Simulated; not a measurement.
# Ag5Sr2LaS6, r2SCAN: a self-consistent calculation at fixed positions

Program: an electronic-structure code (development build), plane waves with its own PAW datasets. The cell is disordered. It was generated, and needn't be a real material.

## Input

Lengths are in Å, energies in eV and positions fractional. Keys for the starting density, mixing and convergence are left out.

```yaml
crystal:
  lattice:
    - [6.671546, 1.57335, 0.269744]
    - [0.107697, 6.68861, 0.533582]
    - [-0.29678, 0.236553, 7.906841]
  atoms:
    - { symbol: Ag, position: [0.421382, 0.612186, 0.653322] }
    - { symbol: Ag, position: [0.136889, 0.217692, 0.099066] }
    - { symbol: Ag, position: [0.299874, 0.992667, 0.420275] }
    - { symbol: Sr, position: [0.836767, 0.474586, 0.360089] }
    - { symbol: Sr, position: [0.876133, 0.52515, 0.79604] }
    - { symbol: La, position: [0.044632, 0.977929, 0.780783] }
    - { symbol: S, position: [0.713607, 0.271461, 0.070938] }
    - { symbol: S, position: [0.264302, 0.295495, 0.621957] }
    - { symbol: S, position: [0.495286, 0.683717, 0.98226] }
    - { symbol: S, position: [0.776014, 0.858239, 0.111824] }
    - { symbol: Ag, position: [0.394458, 0.414978, 0.278119] }
    - { symbol: Ag, position: [0.49312, 0.085125, 0.889741] }
    - { symbol: S, position: [0.100159, 0.767047, 0.260449] }
    - { symbol: S, position: [0.692585, 0.887131, 0.509374] }
kpoints:
  mp_grid: { grid: [3, 3, 3], shift: [0.5, 0.0, 0.5] }
magnetization:
  spin_polarized: false
scf:
  occupations: { method: fermi_dirac, width: 0.0208 }
  lower_state_search: "off"
hamiltonian:
  pseudopotentials: { kind: paw }
  xc: r2scan
basis:
  ecutwfc: 500
```

## Result

- Free energy: -56833.8139 eV per cell, -4059.5581 eV per atom (its zero depends on the PAW datasets)
- Energy extrapolated to zero smearing: -56833.8083 eV per cell
- Valence electrons: 162
- k-points at the start of the run: 14
- Spin: not polarised

Electrons near each atom are the smooth valence density's integral over a sphere (radii in Å: Ag 1.40, Sr 1.40, La 1.40, S 1.32). The spheres may overlap, only waves up to 11 Å⁻¹ are summed, and the values aren't ionic charges.

| Atom | Electrons |
|---|---|
| Ag 1 | 17.94 |
| Ag 2 | 18.02 |
| Ag 3 | 17.96 |
| Sr 4 | 8.01 |
| Sr 5 | 8.06 |
| La 6 | 8.07 |
| S 7 | 5.21 |
| S 8 | 5.24 |
| S 9 | 5.14 |
| S 10 | 5.14 |
| Ag 11 | 17.89 |
| Ag 12 | 17.94 |
| S 13 | 5.16 |
| S 14 | 5.16 |

Long-wave Fourier components of the smooth valence density, as its integral over the cell times exp(-iG·r), in electrons:

| h k l | d, Å | Re | Im |
|---|---|---|---|
| 0 0 1 | 7.868 | 2.72 | -6.48 |
| 1 0 0 | 6.646 | -25.8 | -32.4 |
| 0 1 0 | 6.463 | 3.48 | -14.2 |
| 1 1 0 | 5.342 | -10.2 | -14.3 |
| 0 1 1 | 5.286 | -6.48 | -15.3 |
| 1 0 -1 | 5.122 | 18.9 | 21.9 |
| 1 0 1 | 5.033 | -2.71 | 3.43 |
| 0 1 -1 | 4.745 | 25.2 | -25.8 |
| 1 1 1 | 4.585 | -10.9 | 9.35 |
| 1 1 -1 | 4.271 | -15.4 | 3.06 |
| 1 -1 0 | 4.148 | 18.0 | -5.88 |
| 0 0 2 | 3.934 | -8.05 | 6.06 |
| 1 -1 -1 | 3.799 | 6.32 | 18.3 |
| 1 -1 1 | 3.552 | -7.57 | -9.73 |

This state isn't known to be the ground state.
